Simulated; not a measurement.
# Au10Ca2, a composed functional: a self-consistent calculation at fixed positions

Program: an electronic-structure code (development build), plane waves with its own PAW datasets. The cell is a slab in vacuum. It was generated, and needn't be a real material.

## Input

Lengths are in Å, energies in eV and positions fractional. Keys for the starting density, mixing and convergence are left out.

```yaml
crystal:
  lattice:
    - [5.312492, 0.0, 0.0]
    - [-2.68265, -4.636138, 0.0]
    - [0.0, 0.0, 24.34995745]
  atoms:
    - { symbol: Au, position: [0.531705, 0.477646, 0.46523725] }
    - { symbol: Au, position: [0.900167, 0.149928, 0.65092342] }
    - { symbol: Ca, position: [0.193654, 0.816813, 0.41883808] }
    - { symbol: Ca, position: [0.537429, 0.458399, 0.60201705] }
    - { symbol: Au, position: [0.700649, 0.807522, 0.35183199] }
    - { symbol: Au, position: [0.035047, 0.455578, 0.53549514] }
    - { symbol: Au, position: [0.694906, 0.318382, 0.35271329] }
    - { symbol: Au, position: [0.053459, 0.980997, 0.5352445] }
    - { symbol: Au, position: [0.86607, 0.140512, 0.44339014] }
    - { symbol: Au, position: [0.21602, 0.805441, 0.62707038] }
    - { symbol: Au, position: [0.181963, 0.295468, 0.34907659] }
    - { symbol: Au, position: [0.527921, 0.976325, 0.53417847] }
kpoints:
  mp_grid: { grid: [4, 4, 1], shift: [0.5, 0.0, 0.0] }
magnetization:
  spin_polarized: false
scf:
  occupations: { method: fermi_dirac }
  lower_state_search: "off"
hamiltonian:
  pseudopotentials: { kind: paw }
  xc: { exchange: pbe, correlation: pbe }
efield:
  axis: 3
  dipole_correction: true
basis:
  ecutwfc: 420
```

## Result

- Free energy: -135128.7319 eV per cell, -11260.7277 eV per atom (its zero depends on the PAW datasets)
- Energy extrapolated to zero smearing: -135128.6640 eV per cell
- Valence electrons: 210
- k-points at the start of the run: 8
- Spin: not polarised

Electrons near each atom are the smooth valence density's integral over a sphere (radii in Å: Au 1.40, Ca 1.40). The spheres may overlap, only waves up to 11 Å⁻¹ are summed, and the values aren't ionic charges.

| Atom | Electrons |
|---|---|
| Au 1 | 17.74 |
| Au 2 | 17.68 |
| Ca 3 | 8.48 |
| Ca 4 | 8.45 |
| Au 5 | 17.98 |
| Au 6 | 18.07 |
| Au 7 | 17.97 |
| Au 8 | 18.08 |
| Au 9 | 18.02 |
| Au 10 | 17.84 |
| Au 11 | 17.97 |
| Au 12 | 18.10 |

Long-wave Fourier components of the smooth valence density, as its integral over the cell times exp(-iG·r), in electrons:

| h k l | d, Å | Re | Im |
|---|---|---|---|
| 0 0 1 | 24.350 | -165 | -13.9 |
| 0 0 2 | 12.175 | 65.5 | 12.2 |
| 0 0 3 | 8.117 | 18.1 | 5.34 |
| 0 0 4 | 6.088 | -36.9 | -23.6 |
| 0 0 5 | 4.870 | 0.33 | 27.2 |
| 0 1 0 | 4.636 | 15.1 | -21.6 |
| 1 -1 0 | 4.621 | -1.20 | 22.8 |
| 1 0 0 | 4.598 | 17.0 | 12.5 |
| 0 1 1 | 4.554 | -24.0 | 27.2 |
| 0 1 -1 | 4.554 | -0.37 | 1.64 |
| 1 -1 1 | 4.540 | 6.13 | -33.8 |
| 1 -1 -1 | 4.540 | -0.06 | 2.98 |
| 1 0 1 | 4.518 | 4.19 | 5.16 |
| 1 0 -1 | 4.518 | -29.1 | -19.9 |

This state isn't known to be the ground state.
